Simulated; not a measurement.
# TaCuN2, r2SCAN: a self-consistent calculation at fixed positions

Program: an electronic-structure code (development build), plane waves with its own PAW datasets. The cell is strained, with displaced atoms. It was generated, and needn't be a real material.

## Input

Lengths are in Å, energies in eV and positions fractional. Keys for the starting density, mixing and convergence are left out.

```yaml
crystal:
  lattice:
    - [3.222461, -0.005102, 0.002513]
    - [-1.615649, 2.787844, 0.00594]
    - [0.007603, -1.841457, 5.966964]
  atoms:
    - { symbol: Ta, position: [0.556157, 0.00883, 0.457342] }
    - { symbol: Cu, position: [0.024973, 0.996371, 0.991308] }
    - { symbol: "N", position: [0.206668, 0.277682, 0.379542] }
    - { symbol: "N", position: [0.851589, 0.782008, 0.622976] }
kpoints:
  mp_grid: { grid: [6, 7, 3], shift: [0.0, 0.0, 0.0] }
magnetization:
  spin_polarized: false
scf:
  occupations: { method: methfessel_paxton, width: 0.023 }
  lower_state_search: "off"
hamiltonian:
  pseudopotentials: { kind: paw }
  xc: r2scan
basis:
  ecutwfc: 500
```

## Result

- Free energy: -17344.1292 eV per cell, -4336.0323 eV per atom (its zero depends on the PAW datasets)
- Energy extrapolated to zero smearing: -17344.1292 eV per cell
- Valence electrons: 42
- k-points at the start of the run: 64
- Spin: not polarised

Electrons near each atom are the smooth valence density's integral over a sphere (radii in Å: Ta 1.40, Cu 1.40, N 1.02). The spheres may overlap, only waves up to 11 Å⁻¹ are summed, and the values aren't ionic charges.

| Atom | Electrons |
|---|---|
| Ta 1 | 12.33 |
| Cu 2 | 18.13 |
| N 3 | 5.38 |
| N 4 | 5.05 |

Long-wave Fourier components of the smooth valence density, as its integral over the cell times exp(-iG·r), in electrons:

| h k l | d, Å | Re | Im |
|---|---|---|---|
| 0 0 1 | 5.972 | 0.70 | -1.70 |
| 0 0 2 | 2.986 | 20.3 | 4.92 |
| 1 -1 0 | 2.760 | 14.1 | -0.71 |
| 1 0 0 | 2.754 | 11.1 | -0.70 |
| 0 1 -1 | 2.750 | 12.8 | 0.66 |
| 1 -1 1 | 2.666 | 17.0 | -1.95 |
| 0 1 0 | 2.664 | 19.4 | -0.07 |
| 1 0 -1 | 2.657 | 19.8 | -6.44 |
| 1 -1 -1 | 2.371 | 11.3 | -5.56 |
| 1 0 1 | 2.370 | 12.5 | -0.77 |
| 0 1 -2 | 2.360 | 11.3 | -2.77 |
| 0 1 1 | 2.204 | 4.63 | 0.74 |
| 1 -1 2 | 2.202 | 6.24 | -1.80 |
| 1 0 -2 | 2.195 | 4.84 | 0.81 |

This state isn't known to be the ground state.
